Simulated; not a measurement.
# CrRb2F6, r2SCAN: a self-consistent calculation at fixed positions

Program: an electronic-structure code (development build), plane waves with its own PAW datasets. The cell is a slab in vacuum. It was generated, and needn't be a real material.

## Input

Lengths are in Å, energies in eV and positions fractional. Keys for the starting density, mixing and convergence are left out.

```yaml
crystal:
  lattice:
    - [5.808355, 0.0, 0.0]
    - [2.869723, -5.064981, 0.0]
    - [0.0, 0.0, 14.573948]
  atoms:
    - { symbol: Cr, position: [0.164026, 0.160286, 0.163116] }
    - { symbol: Rb, position: [0.497682, 0.495839, 0.241884] }
    - { symbol: Rb, position: [0.816278, 0.858258, 0.086668] }
    - { symbol: F, position: [0.020149, 0.421462, 0.241046] }
    - { symbol: F, position: [0.039924, 0.048637, 0.225454] }
    - { symbol: F, position: [0.288057, 0.918622, 0.091817] }
    - { symbol: F, position: [0.303202, 0.317818, 0.103952] }
    - { symbol: F, position: [0.859084, 0.328256, 0.098365] }
    - { symbol: F, position: [0.441122, 0.018484, 0.233728] }
kpoints:
  mp_grid: { grid: [4, 4, 1], shift: [0.0, 0.0, 0.0] }
magnetization:
  spin_polarized: false
scf:
  occupations: { method: fermi_dirac }
  lower_state_search: "off"
hamiltonian:
  pseudopotentials: { kind: paw }
  xc: r2scan
basis:
  ecutwfc: 500
```

## Result

- Free energy: -14801.7131 eV per cell, -1644.6348 eV per atom (its zero depends on the PAW datasets)
- Energy extrapolated to zero smearing: -14801.5466 eV per cell
- Valence electrons: 74
- k-points at the start of the run: 10
- Spin: not polarised

Electrons near each atom are the smooth valence density's integral over a sphere (radii in Å: Cr 1.40, Rb 1.40, F 0.96). The spheres may overlap, only waves up to 11 Å⁻¹ are summed, and the values aren't ionic charges.

| Atom | Electrons |
|---|---|
| Cr 1 | 18.76 |
| Rb 2 | 7.47 |
| Rb 3 | 7.46 |
| F 4 | 6.82 |
| F 5 | 7.06 |
| F 6 | 6.90 |
| F 7 | 6.82 |
| F 8 | 6.79 |
| F 9 | 6.82 |

Long-wave Fourier components of the smooth valence density, as the integral over the cell of the density times exp(-iG·r), in electrons:

| h k l | d, Å | Re | Im |
|---|---|---|---|
| 0 0 1 | 14.574 | 34.1 | -57.5 |
| 0 0 2 | 7.287 | -23.0 | -42.2 |
| 0 1 0 | 5.065 | 10.5 | -19.3 |
| 1 0 0 | 5.054 | 9.20 | -16.3 |
| 1 1 0 | 5.024 | -9.19 | -19.6 |
| 0 0 3 | 4.858 | -23.9 | -1.11 |
| 0 1 1 | 4.784 | -9.22 | -15.4 |
| 0 1 -1 | 4.784 | 24.2 | -0.79 |
| 1 0 1 | 4.775 | -8.41 | -13.5 |
| 1 0 -1 | 4.775 | 20.2 | 0.15 |
| 1 1 1 | 4.750 | -22.0 | -0.81 |
| 1 1 -1 | 4.750 | 11.8 | -14.9 |
| 0 1 2 | 4.159 | -14.1 | -0.07 |
| 0 1 -2 | 4.159 | 12.2 | 19.5 |

This state isn't known to be the ground state. Spin polarisation was switched off, and a magnetic state may lie much lower.
